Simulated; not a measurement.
# O12Bi4, PBE: a self-consistent calculation at fixed positions

Program: an electronic-structure code (development build), plane waves with its own PAW datasets. The cell is a known structure type with other elements put in, then strained and with its atoms displaced. It was generated, and needn't be a real material.

## Input

Lengths are in Å, energies in eV and positions fractional. Keys for the starting density, mixing and convergence are left out.

```yaml
crystal:
  lattice:
    - [6.380404, 0.102228, -0.037983]
    - [0.119438, 7.506182, -0.020631]
    - [-1.748375, -0.040883, 4.95389]
  atoms:
    - { symbol: O, position: [0.195577, 0.062248, 0.233237] }
    - { symbol: O, position: [0.302935, 0.56821, 0.807512] }
    - { symbol: O, position: [0.81723, 0.939721, 0.776097] }
    - { symbol: O, position: [0.69496, 0.424769, 0.225918] }
    - { symbol: O, position: [0.192194, 0.407292, 0.219503] }
    - { symbol: O, position: [0.317071, 0.905521, 0.788231] }
    - { symbol: O, position: [0.815969, 0.58268, 0.756458] }
    - { symbol: O, position: [0.678744, 0.08803, 0.204101] }
    - { symbol: Bi, position: [0.312564, 0.326639, 0.953587] }
    - { symbol: Bi, position: [0.19894, 0.802847, 0.036013] }
    - { symbol: Bi, position: [0.682079, 0.682576, 0.013419] }
    - { symbol: Bi, position: [0.838251, 0.167244, 0.981756] }
    - { symbol: O, position: [0.055541, 0.232373, 0.666755] }
    - { symbol: O, position: [0.467934, 0.756603, 0.349964] }
    - { symbol: O, position: [0.967411, 0.754664, 0.34013] }
    - { symbol: O, position: [0.527222, 0.255275, 0.665174] }
kpoints:
  mp_grid: { grid: [3, 3, 4], shift: [0.0, 0.5, 0.0] }
magnetization:
  spin_polarized: false
scf:
  occupations: { method: fermi_dirac }
  lower_state_search: "off"
hamiltonian:
  pseudopotentials: { kind: paw }
  xc: pbe
basis:
  ecutwfc: 420
```

## Result

- Free energy: -56361.9655 eV per cell, -3522.6228 eV per atom (its zero depends on the PAW datasets)
- Energy extrapolated to zero smearing: -56361.6268 eV per cell
- Valence electrons: 132
- k-points at the start of the run: 19
- Spin: not polarised

Electrons near each atom are the smooth valence density's integral over a sphere (radii in Å: O 0.95, Bi 1.40). The spheres may overlap, only waves up to 11 Å⁻¹ are summed, and the values aren't ionic charges.

| Atom | Electrons |
|---|---|
| O 1 | 5.43 |
| O 2 | 5.62 |
| O 3 | 5.52 |
| O 4 | 5.40 |
| O 5 | 5.53 |
| O 6 | 5.53 |
| O 7 | 5.46 |
| O 8 | 5.51 |
| Bi 9 | 13.31 |
| Bi 10 | 13.15 |
| Bi 11 | 12.85 |
| Bi 12 | 13.09 |
| O 13 | 5.49 |
| O 14 | 5.48 |
| O 15 | 5.38 |
| O 16 | 5.36 |

Long-wave Fourier components of the smooth valence density, as its integral over the cell times exp(-iG·r), in electrons:

| h k l | d, Å | Re | Im |
|---|---|---|---|
| 0 1 0 | 7.503 | 0.38 | 0.96 |
| 1 0 0 | 6.002 | 0.26 | -2.70 |
| 0 0 1 | 4.943 | 40.3 | 1.30 |
| 1 1 0 | 4.753 | 7.83 | -0.08 |
| 1 0 -1 | 4.668 | -0.73 | -1.11 |
| 1 -1 0 | 4.624 | 8.34 | 3.22 |
| 0 1 -1 | 4.138 | -5.60 | 1.82 |
| 0 1 1 | 4.118 | 4.31 | -0.67 |
| 1 1 -1 | 4.013 | 12.1 | 3.41 |
| 1 -1 -1 | 3.917 | 8.95 | 1.41 |
| 0 2 0 | 3.752 | -21.5 | -1.07 |
| 1 0 1 | 3.306 | 0.42 | -1.40 |
| 1 2 0 | 3.223 | 25.6 | -0.37 |
| 1 -2 0 | 3.142 | -23.7 | 6.49 |

This state isn't known to be the ground state.
